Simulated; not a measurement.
# Pd2F4, PBE +U: a self-consistent calculation at fixed positions

Program: an electronic-structure code (development build), plane waves with its own PAW datasets. The cell is a known structure type with other elements put in, at an estimated volume. It was generated, and needn't be a real material.

## Input

Lengths are in Å, energies in eV and positions fractional. Keys for the starting density, mixing and convergence are left out.

```yaml
crystal:
  lattice:
    - [4.97792108, 0.0, 0.0]
    - [0.0, 4.97792108, 0.0]
    - [0.0, 0.0, 3.27224477]
  atoms:
    - { symbol: Pd, position: [0.0, 0.0, 0.0], spin: 2.0 }
    - { symbol: Pd, position: [0.5, 0.5, 0.5], spin: 2.0 }
    - { symbol: F, position: [0.304, 0.304, 0.0] }
    - { symbol: F, position: [0.696, 0.696, 0.0] }
    - { symbol: F, position: [0.804, 0.196, 0.5] }
    - { symbol: F, position: [0.196, 0.804, 0.5] }
kpoints:
  mp_grid: { grid: [4, 4, 6], shift: [0.5, 0.5, 0.0] }
magnetization:
  spin_polarized: true
scf:
  occupations: { method: gaussian, width: 0.028 }
hamiltonian:
  pseudopotentials: { kind: paw }
  xc: pbe
  hubbard:
    projectors: all-electron-ortho-atomic
    sites: [{ species: Pd, l: d, u_eff: 3.59 }]
basis:
  ecutwfc: 420
```

## Result

- Free energy: -17172.6730 eV per cell, -2862.1122 eV per atom (its zero depends on the PAW datasets)
- Energy extrapolated to zero smearing: -17172.6730 eV per cell
- Valence electrons: 64
- k-points at the start of the run: 48 (the crystal's symmetry wasn't imposed)
- Spin: collinear
- Total spin moment of the cell: about 0.0 μB

Electrons near each atom are the smooth valence density's integral over a sphere (radii in Å: Pd 1.40, F 0.96). The spheres may overlap, only waves up to 11 Å⁻¹ are summed, and the values aren't ionic charges. The spin moments are the program's own, from other spheres that don't overlap.

| Atom | Electrons | Spin moment, μB |
|---|---|---|
| Pd 1 | 17.02 | -1.34 |
| Pd 2 | 17.02 | 1.34 |
| F 3 | 6.71 | 0.07 |
| F 4 | 6.71 | 0.07 |
| F 5 | 6.71 | -0.07 |
| F 6 | 6.71 | -0.07 |

Long-wave Fourier components of the smooth valence density, as its integral over the cell times exp(-iG·r), in electrons:

| h k l | d, Å | Re | Im |
|---|---|---|---|
| 1 1 0 | 3.520 | 28.1 | 0.00 |
| 1 -1 0 | 3.520 | 28.1 | 0.00 |
| 0 1 1 | 2.734 | 14.5 | 0.00 |
| 0 1 -1 | 2.734 | 14.5 | 0.00 |
| 1 0 1 | 2.734 | 14.5 | 0.00 |
| 1 0 -1 | 2.734 | 14.5 | 0.00 |
| 0 2 0 | 2.489 | 4.49 | 0.00 |
| 2 0 0 | 2.489 | 4.49 | 0.00 |
| 1 1 1 | 2.397 | -16.7 | 0.00 |
| 1 1 -1 | 2.397 | -16.7 | 0.00 |
| 1 -1 1 | 2.397 | 16.7 | 0.00 |
| 1 -1 -1 | 2.397 | 16.7 | 0.00 |
| 1 2 0 | 2.226 | 10.5 | 0.00 |
| 1 -2 0 | 2.226 | -10.5 | 0.00 |

This state isn't known to be the ground state.
